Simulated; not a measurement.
# LiAlO2, ωPBEh: a self-consistent calculation at fixed positions

Program: an electronic-structure code (development build), plane waves with its own PAW datasets. The cell is strained, with displaced atoms. It was generated, and needn't be a real material.

## Input

Lengths are in Å, energies in eV and positions fractional. Keys for the starting density, mixing and convergence are left out.

```yaml
crystal:
  lattice:
    - [1.467195, 2.470633, -0.007726]
    - [-1.384522, 2.422902, -0.001978]
    - [-0.037286, -1.640656, 4.663995]
  atoms:
    - { symbol: Li, position: [0.026519, 0.969973, 0.00637] }
    - { symbol: Al, position: [0.484604, 0.532987, 0.504601] }
    - { symbol: O, position: [0.222211, 0.235749, 0.705297] }
    - { symbol: O, position: [0.780247, 0.725309, 0.283062] }
kpoints:
  mp_grid: { grid: [4, 5, 2], shift: [0, 0, 0] }
magnetization:
  spin_polarized: false
scf:
  occupations: { method: fermi_dirac }
hamiltonian:
  pseudopotentials: { kind: paw }
  xc: wpbeh
basis:
  ecutwfc: 420
```

## Result

The hybrid ran on the mesh above. Its free energy and density were then corrected to a 7×7×4 mesh, by adding the change that a PBE run showed between the two meshes.

- Free energy: -1884.3788 eV per cell, -471.0947 eV per atom (its zero depends on the PAW datasets)
- Valence electrons: 18
- k-points at the start of the run: 22
- Spin: not polarised

Electrons near each atom are the smooth valence density's integral over a sphere (radii in Å: Li 1.40, Al 1.40, O 0.95). The spheres may overlap, only waves up to 11 Å⁻¹ are summed, and the values aren't ionic charges.

| Atom | Electrons |
|---|---|
| Li 1 | 3.43 |
| Al 2 | 4.02 |
| O 3 | 5.92 |
| O 4 | 5.89 |

Long-wave Fourier components of the smooth valence density, as the integral over the cell of the density times exp(-iG·r), in electrons:

| h k l | d, Å | Re | Im |
|---|---|---|---|
| 0 0 1 | 4.661 | -1.71 | -0.17 |
| 1 0 0 | 2.458 | 2.98 | -0.32 |
| 1 1 -1 | 2.411 | 2.30 | 0.18 |
| 0 1 0 | 2.392 | 1.30 | 0.31 |
| 1 0 -1 | 2.358 | -5.85 | 0.15 |
| 0 0 2 | 2.330 | -4.81 | -0.63 |
| 1 1 0 | 2.306 | -5.58 | -0.83 |
| 0 1 -1 | 2.292 | -5.40 | -0.27 |
| 1 0 1 | 2.028 | 7.15 | -0.14 |
| 1 1 -2 | 2.008 | 7.27 | 0.40 |
| 0 1 1 | 1.995 | 7.34 | 1.19 |
| 1 0 -2 | 1.869 | 3.25 | -0.25 |
| 1 1 1 | 1.837 | 3.63 | 0.29 |
| 0 1 -2 | 1.832 | 4.20 | 0.54 |

This state isn't known to be the ground state.
